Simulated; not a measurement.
# Lu2V2O8, r2SCAN: a self-consistent calculation at fixed positions

Program: an electronic-structure code (development build), plane waves with its own PAW datasets. The cell matches entry 9013526 of the Crystallography Open Database, at 1.028 times its volume per atom.

## Input

Lengths are in Å, energies in eV and positions fractional. Keys for the starting density, mixing and convergence are left out.

```yaml
crystal:
  lattice:
    - [-3.5535854, 3.5535854, 3.17265308]
    - [3.5535854, -3.5535854, 3.17265308]
    - [3.5535854, 3.5535854, -3.17265308]
  atoms:
    - { symbol: Lu, position: [0.875, 0.125, 0.75] }
    - { symbol: Lu, position: [0.125, 0.875, 0.25] }
    - { symbol: V, position: [0.625, 0.375, 0.25] }
    - { symbol: V, position: [0.375, 0.625, 0.75] }
    - { symbol: O, position: [0.6452, 0.2083, 0.4369] }
    - { symbol: O, position: [0.2083, 0.2714, 0.5631] }
    - { symbol: O, position: [0.2714, 0.2083, 0.0631] }
    - { symbol: O, position: [0.2083, 0.6452, 0.9369] }
    - { symbol: O, position: [0.3548, 0.7917, 0.5631] }
    - { symbol: O, position: [0.7917, 0.3548, 0.0631] }
    - { symbol: O, position: [0.7286, 0.7917, 0.9369] }
    - { symbol: O, position: [0.7917, 0.7286, 0.4369] }
kpoints:
  mp_grid: { grid: [4, 4, 4], shift: [0.5, 0.5, 0.5] }
magnetization:
  spin_polarized: false
scf:
  occupations: { method: cold, width: 0.0372 }
  lower_state_search: "off"
hamiltonian:
  pseudopotentials: { kind: paw }
  xc: r2scan
basis:
  ecutwfc: 500
```

## Result

- Free energy: -39888.1358 eV per cell, -3324.0113 eV per atom (its zero depends on the PAW datasets)
- Energy extrapolated to zero smearing: -39888.1358 eV per cell
- Valence electrons: 124
- k-points at the start of the run: 11
- Spin: not polarised

Electrons near each atom are the smooth valence density's integral over a sphere (radii in Å: Lu 1.40, V 1.40, O 0.95). The spheres may overlap, only waves up to 11 Å⁻¹ are summed, and the values aren't ionic charges.

| Atom | Electrons |
|---|---|
| Lu 1 | 22.78 |
| Lu 2 | 22.78 |
| V 3 | 15.00 |
| V 4 | 15.00 |
| O 5 | 5.78 |
| O 6 | 5.78 |
| O 7 | 5.78 |
| O 8 | 5.78 |
| O 9 | 5.78 |
| O 10 | 5.78 |
| O 11 | 5.78 |
| O 12 | 5.78 |

Long-wave Fourier components of the smooth valence density, as its integral over the cell times exp(-iG·r), in electrons:

| h k l | d, Å | Re | Im |
|---|---|---|---|
| 1 0 0 | 4.733 | 12.3 | 0.00 |
| 0 1 0 | 4.733 | 12.3 | 0.00 |
| 0 1 -1 | 4.733 | -12.3 | 0.00 |
| 1 0 -1 | 4.733 | 12.3 | 0.00 |
| 1 -1 1 | 3.554 | -61.2 | 0.00 |
| 1 -1 -1 | 3.554 | 61.2 | 0.00 |
| 0 1 -2 | 2.842 | -2.79 | 0.00 |
| 1 0 1 | 2.842 | -2.79 | 0.00 |
| 0 1 1 | 2.842 | 2.79 | 0.00 |
| 1 0 -2 | 2.842 | -2.79 | 0.00 |
| 1 -2 0 | 2.842 | -2.79 | 0.00 |
| 1 -2 1 | 2.842 | -2.79 | 0.00 |
| 2 -1 0 | 2.842 | -2.79 | 0.00 |
| 2 -1 -1 | 2.842 | 2.79 | 0.00 |

This state isn't known to be the ground state.
